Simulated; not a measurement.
# O4H2Mn2, PBEsol: a self-consistent calculation at fixed positions

Program: an electronic-structure code (development build), plane waves with its own PAW datasets. The cell is a crystal's, with a point defect. It was generated, and needn't be a real material.

## Input

Lengths are in Å, energies in eV and positions fractional. Keys for the starting density, mixing and convergence are left out.

```yaml
crystal:
  lattice:
    - [4.651495, -0.001483, -0.018225]
    - [-0.001286, 4.013849, -0.038153]
    - [-0.01133, -0.02736, 2.894021]
  atoms:
    - { symbol: O, position: [0.521563, 0.217613, 0.982985] }
    - { symbol: H, position: [0.024256, 0.787206, 0.52414] }
    - { symbol: O, position: [0.626083, 0.018625, 0.976226] }
    - { symbol: H, position: [0.133275, 0.992994, 0.516879] }
    - { symbol: O, position: [0.371685, 0.46194, 0.990905] }
    - { symbol: O, position: [0.856251, 0.525768, 0.487302] }
    - { symbol: Mn, position: [0.999301, 0.281901, 0.990089], spin: 4.5, spin_axis: [1.0, 0.0, 0.0] }
    - { symbol: Mn, position: [0.491, 0.737641, 0.520578], spin: 4.5, spin_axis: [-0.5, 0.86602, 0.0] }
kpoints:
  mp_grid: { grid: [4, 5, 6], shift: [0.5, 0.5, 0.5] }
magnetization:
  noncollinear: true
  spin_orbit: false
scf:
  occupations: { method: fermi_dirac }
hamiltonian:
  pseudopotentials: { kind: paw }
  xc: pbesol
basis:
  ecutwfc: 420
```

## Result

- Free energy: -9987.1746 eV per cell, -1248.3968 eV per atom (its zero depends on the PAW datasets)
- Energy extrapolated to zero smearing: -9987.1015 eV per cell
- Valence electrons: 56
- k-points at the start of the run: 60
- Spin: spinor wavefunctions
- Total spin moment of the cell: about (1.4, -0.3, 0.0) μB

Electrons near each atom are the smooth valence density's integral over a sphere (radii in Å: O 0.95, H 0.66, Mn 1.40). The spheres may overlap, only waves up to 11 Å⁻¹ are summed, and the values aren't ionic charges. The spin moments are the program's own, under a smooth weight round each atom that overlaps its neighbours', so an atom can show some of a neighbour's spin and they needn't add up to the total.

| Atom | Electrons | Spin moment (x, y, z), μB |
|---|---|---|
| O 1 | 8.00 | 0.12, -0.03, 0.00 |
| H 2 | 0.70 | 0.04, -0.01, 0.00 |
| O 3 | 7.55 | 0.03, -0.01, 0.00 |
| H 4 | 0.75 | 0.17, -0.04, 0.00 |
| O 5 | 6.35 | 0.08, -0.02, 0.00 |
| O 6 | 5.83 | 0.23, -0.05, 0.00 |
| Mn 7 | 15.63 | 2.10, -0.48, 0.00 |
| Mn 8 | 16.01 | -0.99, 0.23, 0.00 |

Long-wave Fourier components of the smooth valence density, as its integral over the cell times exp(-iG·r), in electrons:

| h k l | d, Å | Re | Im |
|---|---|---|---|
| 1 0 0 | 4.651 | -7.58 | 3.37 |
| 0 1 0 | 4.013 | -6.29 | -4.55 |
| 1 -1 0 | 3.040 | -4.67 | 17.0 |
| 1 1 0 | 3.038 | -3.95 | -12.5 |
| 0 0 1 | 2.894 | 6.85 | 3.09 |
| 1 0 -1 | 2.466 | 6.28 | 0.16 |
| 1 0 1 | 2.448 | 6.37 | -3.05 |
| 0 1 -1 | 2.369 | 2.81 | -23.6 |
| 0 1 1 | 2.326 | 2.45 | -22.1 |
| 2 0 0 | 2.326 | 19.9 | 2.87 |
| 1 1 -1 | 2.116 | -1.76 | 10.4 |
| 1 -1 1 | 2.106 | -3.17 | 3.96 |
| 1 -1 -1 | 2.086 | 0.31 | 4.41 |
| 1 1 1 | 2.075 | -0.81 | 10.3 |

This state isn't known to be the ground state.
